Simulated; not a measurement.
# SeAg3, r2SCAN: a self-consistent calculation at fixed positions

Program: an electronic-structure code (development build), plane waves with its own PAW datasets. The system is an isolated atom, molecule or cluster in a periodic box.

## Input

Lengths are in Å, energies in eV and positions fractional. Keys for the starting density, mixing and convergence are left out.

```yaml
crystal:
  lattice:
    - [14.654287, 0.0, 0.0]
    - [0.0, 14.654287, 0.0]
    - [0.0, 0.0, 14.654287]
  atoms:
    - { symbol: Se, position: [0.5, 0.5, 0.5] }
    - { symbol: Ag, position: [0.535559209, 0.5, 0.674657001] }
    - { symbol: Ag, position: [0.614566885, 0.367206275, 0.554090257] }
    - { symbol: Ag, position: [0.614566885, 0.632793725, 0.554090257] }
kpoints:
  mp_grid: { grid: [1, 1, 1], shift: [0.0, 0.0, 0.0] }
magnetization:
  spin_polarized: false
scf:
  occupations: { method: fermi_dirac, width: 0.0807 }
  lower_state_search: "off"
hamiltonian:
  pseudopotentials: { kind: paw }
  xc: r2scan
total_charge: -1
basis:
  ecutwfc: 500
```

## Result

- Free energy: -28287.0311 eV per cell, -7071.7578 eV per atom (its zero depends on the PAW datasets)
- Energy extrapolated to zero smearing: -28286.9909 eV per cell
- Valence electrons: 74
- k-points at the start of the run: 1
- Spin: not polarised

Electrons near each atom are the smooth valence density's integral over a sphere (radii in Å: Se 1.40, Ag 1.40). The spheres may overlap, only waves up to 11 Å⁻¹ are summed, and the values aren't ionic charges.

| Atom | Electrons |
|---|---|
| Se 1 | 14.90 |
| Ag 2 | 17.94 |
| Ag 3 | 17.89 |
| Ag 4 | 17.89 |

Long-wave Fourier components of the smooth valence density, as its integral over the cell times exp(-iG·r), in electrons:

| h k l | d, Å | Re | Im |
|---|---|---|---|
| 0 0 1 | 14.654 | -60.0 | 29.2 |
| 0 1 0 | 14.654 | -60.0 | 0.00 |
| 1 0 0 | 14.654 | -62.5 | 28.9 |
| 0 1 1 | 10.362 | 47.3 | -24.5 |
| 0 1 -1 | 10.362 | 47.3 | 24.5 |
| 1 0 1 | 10.362 | 38.0 | -49.8 |
| 1 0 -1 | 10.362 | 61.6 | 0.48 |
| 1 1 0 | 10.362 | 52.2 | -20.3 |
| 1 -1 0 | 10.362 | 52.2 | -20.3 |
| 1 1 1 | 8.461 | -31.6 | 38.4 |
| 1 1 -1 | 8.461 | -49.4 | -4.85 |
| 1 -1 1 | 8.461 | -31.6 | 38.4 |
| 1 -1 -1 | 8.461 | -49.4 | -4.85 |
| 0 0 2 | 7.327 | 32.1 | -36.4 |

This state isn't known to be the ground state.
